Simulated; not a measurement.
# Al6C6Sc2, a composed functional: a self-consistent calculation at fixed positions

Program: an electronic-structure code (development build), plane waves with its own PAW datasets. The cell is a crystal's, with a point defect. It was generated, and needn't be a real material.

## Input

Lengths are in Å, energies in eV and positions fractional. Keys for the starting density, mixing and convergence are left out.

```yaml
crystal:
  lattice:
    - [3.401905, 0.02572, -0.060126]
    - [-1.678678, 2.938835, 0.00503]
    - [-0.300646, -0.144534, 17.059742]
  atoms:
    - { symbol: Al, position: [0.323296, 0.665378, 0.248183] }
    - { symbol: C, position: [0.697785, 0.372275, 0.7452] }
    - { symbol: C, position: [0.328198, 0.695452, 0.592412] }
    - { symbol: C, position: [0.683376, 0.369035, 0.085494] }
    - { symbol: C, position: [0.345962, 0.663756, 0.90997] }
    - { symbol: C, position: [0.644291, 0.337679, 0.413173] }
    - { symbol: Sc, position: [0.009812, 0.961066, 0.998427] }
    - { symbol: Sc, position: [0.959537, 0.946954, 0.499983] }
    - { symbol: Al, position: [0.349388, 0.683244, 0.125542] }
    - { symbol: Al, position: [0.652963, 0.300393, 0.629826] }
    - { symbol: Al, position: [0.334278, 0.628383, 0.368097] }
    - { symbol: Al, position: [0.629436, 0.298838, 0.87184] }
    - { symbol: C, position: [0.368829, 0.723803, 0.743457] }
    - { symbol: Al, position: [0.682707, 0.333182, 0.251009] }
kpoints:
  mp_grid: { grid: [6, 6, 1], shift: [0.0, 0.5, 0.5] }
magnetization:
  spin_polarized: false
scf:
  occupations: { method: methfessel_paxton, width: 0.0195 }
  lower_state_search: "off"
hamiltonian:
  pseudopotentials: { kind: paw }
  xc:
    exchange: { pbe: { weight: 1.0, kappa: 0.482, mu: 0.247 } }
    correlation: { pbe: { weight: 1.0, beta: 0.0809 } }
basis:
  ecutwfc: 420
```

## Result

- Free energy: -8976.1858 eV per cell, -641.1561 eV per atom (its zero depends on the PAW datasets)
- Energy extrapolated to zero smearing: -8976.1858 eV per cell
- Valence electrons: 64
- k-points at the start of the run: 18
- Spin: not polarised

Electrons near each atom are the smooth valence density's integral over a sphere (radii in Å: Al 1.40, C 1.06, Sc 1.40). The spheres may overlap, only waves up to 11 Å⁻¹ are summed, and the values aren't ionic charges.

| Atom | Electrons |
|---|---|
| Al 1 | 3.80 |
| C 2 | 3.58 |
| C 3 | 3.80 |
| C 4 | 3.80 |
| C 5 | 3.80 |
| C 6 | 3.79 |
| Sc 7 | 9.73 |
| Sc 8 | 9.68 |
| Al 9 | 2.87 |
| Al 10 | 2.86 |
| Al 11 | 2.92 |
| Al 12 | 2.61 |
| C 13 | 3.23 |
| Al 14 | 3.18 |

Long-wave Fourier components of the smooth valence density, as its integral over the cell times exp(-iG·r), in electrons:

| h k l | d, Å | Re | Im |
|---|---|---|---|
| 0 0 1 | 17.050 | -0.11 | 2.43 |
| 0 0 2 | 8.525 | 13.9 | -0.37 |
| 0 0 3 | 5.683 | 1.14 | -2.53 |
| 0 0 4 | 4.263 | 11.9 | 1.12 |
| 0 0 5 | 3.410 | -0.93 | 2.75 |
| 1 0 0 | 2.965 | 3.38 | 1.58 |
| 0 1 0 | 2.951 | 3.54 | 4.65 |
| 1 0 -1 | 2.941 | -2.10 | 0.11 |
| 1 -1 0 | 2.928 | 3.84 | -3.01 |
| 0 1 -1 | 2.916 | 3.09 | 0.40 |
| 1 0 1 | 2.902 | 2.94 | -3.33 |
| 0 1 1 | 2.900 | -3.90 | -1.18 |
| 1 -1 -1 | 2.896 | 2.94 | 1.30 |
| 1 -1 1 | 2.875 | -2.58 | -3.27 |

This state isn't known to be the ground state.
